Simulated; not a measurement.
# Sr2F2Zn2P2, r2SCAN: a self-consistent calculation at fixed positions

Program: an electronic-structure code (development build), plane waves with its own PAW datasets. The cell is strained, with displaced atoms. It was generated, and needn't be a real material.

## Input

Lengths are in Å, energies in eV and positions fractional. Keys for the starting density, mixing and convergence are left out.

```yaml
crystal:
  lattice:
    - [4.028094, 0.029741, -0.048259]
    - [0.029741, 3.951285, -0.046253]
    - [-0.107869, -0.103386, 8.861604]
  atoms:
    - { symbol: Sr, position: [0.247704, 0.292755, 0.323867] }
    - { symbol: Sr, position: [0.751314, 0.81501, 0.644881] }
    - { symbol: F, position: [0.227529, 0.850634, 0.502827] }
    - { symbol: F, position: [0.769467, 0.228693, 0.511087] }
    - { symbol: Zn, position: [0.297308, 0.726472, 0.988674] }
    - { symbol: Zn, position: [0.672092, 0.26382, 0.984595] }
    - { symbol: P, position: [0.777631, 0.785487, 0.16591] }
    - { symbol: P, position: [0.340824, 0.211288, 0.847876] }
kpoints:
  mp_grid: { grid: [5, 5, 2], shift: [0.0, 0.0, 0.5] }
magnetization:
  spin_polarized: false
scf:
  occupations: { method: methfessel_paxton, width: 0.0605 }
  lower_state_search: "off"
hamiltonian:
  pseudopotentials: { kind: paw }
  xc: r2scan
basis:
  ecutwfc: 500
```

## Result

- Free energy: -16906.6241 eV per cell, -2113.3280 eV per atom (its zero depends on the PAW datasets)
- Energy extrapolated to zero smearing: -16906.6241 eV per cell
- Valence electrons: 68
- k-points at the start of the run: 25
- Spin: not polarised

Electrons near each atom are the smooth valence density's integral over a sphere (radii in Å: Sr 1.40, F 0.96, Zn 1.40, P 1.39). The spheres may overlap, only waves up to 11 Å⁻¹ are summed, and the values aren't ionic charges.

| Atom | Electrons |
|---|---|
| Sr 1 | 8.03 |
| Sr 2 | 8.25 |
| F 3 | 6.78 |
| F 4 | 6.81 |
| Zn 5 | 11.59 |
| Zn 6 | 12.08 |
| P 7 | 4.61 |
| P 8 | 5.45 |

Long-wave Fourier components of the smooth valence density, as its integral over the cell times exp(-iG·r), in electrons:

| h k l | d, Å | Re | Im |
|---|---|---|---|
| 0 0 1 | 8.858 | 4.48 | 1.37 |
| 0 0 2 | 4.429 | 23.9 | 1.30 |
| 1 0 0 | 4.027 | -6.71 | -0.25 |
| 0 1 0 | 3.950 | 4.45 | -1.46 |
| 1 0 -1 | 3.699 | -3.38 | 0.55 |
| 0 1 -1 | 3.639 | -2.54 | -3.00 |
| 1 0 1 | 3.633 | -15.3 | -3.86 |
| 0 1 1 | 3.577 | -10.6 | 3.18 |
| 1 0 -2 | 3.015 | -16.5 | 2.98 |
| 0 1 -2 | 2.982 | -8.72 | 3.62 |
| 0 0 3 | 2.953 | 10.5 | 8.76 |
| 1 0 2 | 2.945 | 6.51 | -1.99 |
| 0 1 2 | 2.915 | 12.4 | -2.74 |
| 1 1 0 | 2.841 | 14.5 | 3.58 |

This state isn't known to be the ground state.
